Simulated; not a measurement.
# Cu6As8, PBE: a self-consistent calculation at fixed positions

Program: an electronic-structure code (development build), plane waves with its own PAW datasets. The cell is a slab in vacuum. It was generated, and needn't be a real material.

## Input

Lengths are in Å, energies in eV and positions fractional. Keys for the starting density, mixing and convergence are left out.

```yaml
crystal:
  lattice:
    - [3.556361, 0.0, 0.0]
    - [-0.425379, -13.282089, 0.0]
    - [0.0, 0.0, 23.5078139]
  atoms:
    - { symbol: Cu, position: [0.013558, 0.044126, 0.56188102] }
    - { symbol: Cu, position: [0.549692, 0.539124, 0.48591555] }
    - { symbol: As, position: [0.510289, 0.042864, 0.49267649] }
    - { symbol: As, position: [0.004454, 0.554814, 0.554001] }
    - { symbol: As, position: [0.042979, 0.162345, 0.38450347] }
    - { symbol: As, position: [0.046148, 0.929054, 0.38319653] }
    - { symbol: As, position: [0.512982, 0.784481, 0.57951562] }
    - { symbol: As, position: [0.49772, 0.303237, 0.57981795] }
    - { symbol: As, position: [0.044759, 0.802031, 0.46550682] }
    - { symbol: As, position: [0.04919, 0.282846, 0.46582059] }
    - { symbol: Cu, position: [0.990374, 0.888326, 0.61251703] }
    - { symbol: Cu, position: [0.985686, 0.1997, 0.61680347] }
    - { symbol: Cu, position: [0.50799, 0.700205, 0.42881284] }
    - { symbol: Cu, position: [0.491442, 0.387839, 0.43520412] }
kpoints:
  mp_grid: { grid: [5, 2, 1], shift: [0.0, 0.5, 0.0] }
magnetization:
  spin_polarized: false
scf:
  occupations: { method: fermi_dirac }
hamiltonian:
  pseudopotentials: { kind: paw }
  xc: pbe
basis:
  ecutwfc: 420
efield:
  axis: 3
  dipole_correction: true
```

## Result

- Free energy: -78588.2094 eV per cell, -5613.4435 eV per atom (its zero depends on the PAW datasets)
- Energy extrapolated to zero smearing: -78588.0477 eV per cell
- Valence electrons: 234
- k-points at the start of the run: 5
- Spin: not polarised

Electrons near each atom are the smooth valence density's integral over a sphere (radii in Å: Cu 1.40, As 1.40). The spheres may overlap, only waves up to 11 Å⁻¹ are summed, and the values aren't ionic charges.

| Atom | Electrons |
|---|---|
| Cu 1 | 18.48 |
| Cu 2 | 18.52 |
| As 3 | 13.69 |
| As 4 | 13.73 |
| As 5 | 13.62 |
| As 6 | 13.60 |
| As 7 | 13.76 |
| As 8 | 13.72 |
| As 9 | 13.87 |
| As 10 | 13.99 |
| Cu 11 | 18.41 |
| Cu 12 | 18.35 |
| Cu 13 | 18.35 |
| Cu 14 | 18.48 |

Long-wave Fourier components of the smooth valence density, as its integral over the cell times exp(-iG·r), in electrons:

| h k l | d, Å | Re | Im |
|---|---|---|---|
| 0 0 1 | 23.508 | -205 | 7.12 |
| 0 1 0 | 13.282 | 21.1 | -5.69 |
| 0 0 2 | 11.754 | 132 | -9.90 |
| 0 1 1 | 11.564 | -9.06 | 12.5 |
| 0 1 -1 | 11.564 | -15.3 | -6.13 |
| 0 1 2 | 8.802 | -14.3 | -15.0 |
| 0 1 -2 | 8.802 | -4.07 | 20.3 |
| 0 0 3 | 7.836 | -44.1 | 5.64 |
| 0 1 3 | 6.749 | 35.5 | 15.7 |
| 0 1 -3 | 6.749 | 24.8 | -31.4 |
| 0 2 0 | 6.641 | -13.8 | 7.12 |
| 0 2 1 | 6.391 | 7.31 | -7.60 |
| 0 2 -1 | 6.391 | 9.98 | -1.72 |
| 0 0 4 | 5.877 | -25.6 | 5.46 |

This state isn't known to be the ground state.
